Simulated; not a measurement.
# Mg2S6P2, HSE06: a self-consistent calculation at fixed positions

Program: an electronic-structure code (development build), plane waves with its own PAW datasets. The cell is a known structure type with other elements put in, at an estimated volume. It was generated, and needn't be a real material.

## Input

Lengths are in Å, energies in eV and positions fractional. Keys for the starting density, mixing and convergence are left out.

```yaml
crystal:
  lattice:
    - [6.096276, 0.0, 0.0]
    - [-3.048138, 5.279533, 0.0]
    - [0.0, -3.519686, 6.407877]
  atoms:
    - { symbol: Mg, position: [0.16788, 0.33576, 0.50364] }
    - { symbol: Mg, position: [0.83212, 0.66424, 0.49636] }
    - { symbol: S, position: [0.41104, 0.15724, 0.24522] }
    - { symbol: S, position: [0.08798, 0.49902, 0.24522] }
    - { symbol: S, position: [0.7462, 0.83418, 0.24522] }
    - { symbol: S, position: [0.58896, 0.84276, 0.75478] }
    - { symbol: S, position: [0.91202, 0.50098, 0.75478] }
    - { symbol: S, position: [0.2538, 0.16582, 0.75478] }
    - { symbol: P, position: [0.44516, 0.89032, 0.33548] }
    - { symbol: P, position: [0.55484, 0.10968, 0.66452] }
kpoints:
  mp_grid: { grid: [2, 2, 2], shift: [0, 0, 0] }
magnetization:
  spin_polarized: false
scf:
  occupations: { method: fermi_dirac }
hamiltonian:
  pseudopotentials: { kind: paw }
  xc: hse06
basis:
  ecutwfc: 420
```

## Result

The hybrid ran on the mesh above. Its free energy and density were then corrected to a 4×4×3 mesh, by adding the change that a PBE run showed between the two meshes.

- Free energy: -10783.8215 eV per cell, -1078.3821 eV per atom (its zero depends on the PAW datasets)
- Valence electrons: 66
- k-points at the start of the run: 4
- Spin: not polarised

Electrons near each atom are the smooth valence density's integral over a sphere (radii in Å: Mg 1.40, S 1.32, P 1.39). The spheres may overlap, only waves up to 11 Å⁻¹ are summed, and the values aren't ionic charges.

| Atom | Electrons |
|---|---|
| Mg 1 | 8.97 |
| Mg 2 | 8.97 |
| S 3 | 5.42 |
| S 4 | 5.42 |
| S 5 | 5.42 |
| S 6 | 5.42 |
| S 7 | 5.42 |
| S 8 | 5.42 |
| P 9 | 5.38 |
| P 10 | 5.38 |

Long-wave Fourier components of the smooth valence density, as the integral over the cell of the density times exp(-iG·r), in electrons:

| h k l | d, Å | Re | Im |
|---|---|---|---|
| 0 0 1 | 6.408 | -20.9 | 0.00 |
| 0 1 -1 | 5.091 | 1.94 | 0.00 |
| 1 0 0 | 5.091 | 1.94 | 0.00 |
| 1 -1 0 | 5.091 | 1.94 | 0.00 |
| 1 0 -1 | 4.627 | -3.26 | 0.00 |
| 1 -1 1 | 4.627 | -3.26 | 0.00 |
| 0 1 0 | 4.627 | -3.26 | 0.00 |
| 0 1 -2 | 3.554 | -6.60 | 0.00 |
| 1 0 1 | 3.554 | -6.60 | 0.00 |
| 1 -1 -1 | 3.554 | -6.60 | 0.00 |
| 0 0 2 | 3.204 | -4.36 | 0.00 |
| 1 0 -2 | 3.108 | 8.22 | 0.00 |
| 1 -1 2 | 3.108 | 8.22 | 0.00 |
| 0 1 1 | 3.108 | 8.22 | 0.00 |

This state isn't known to be the ground state.
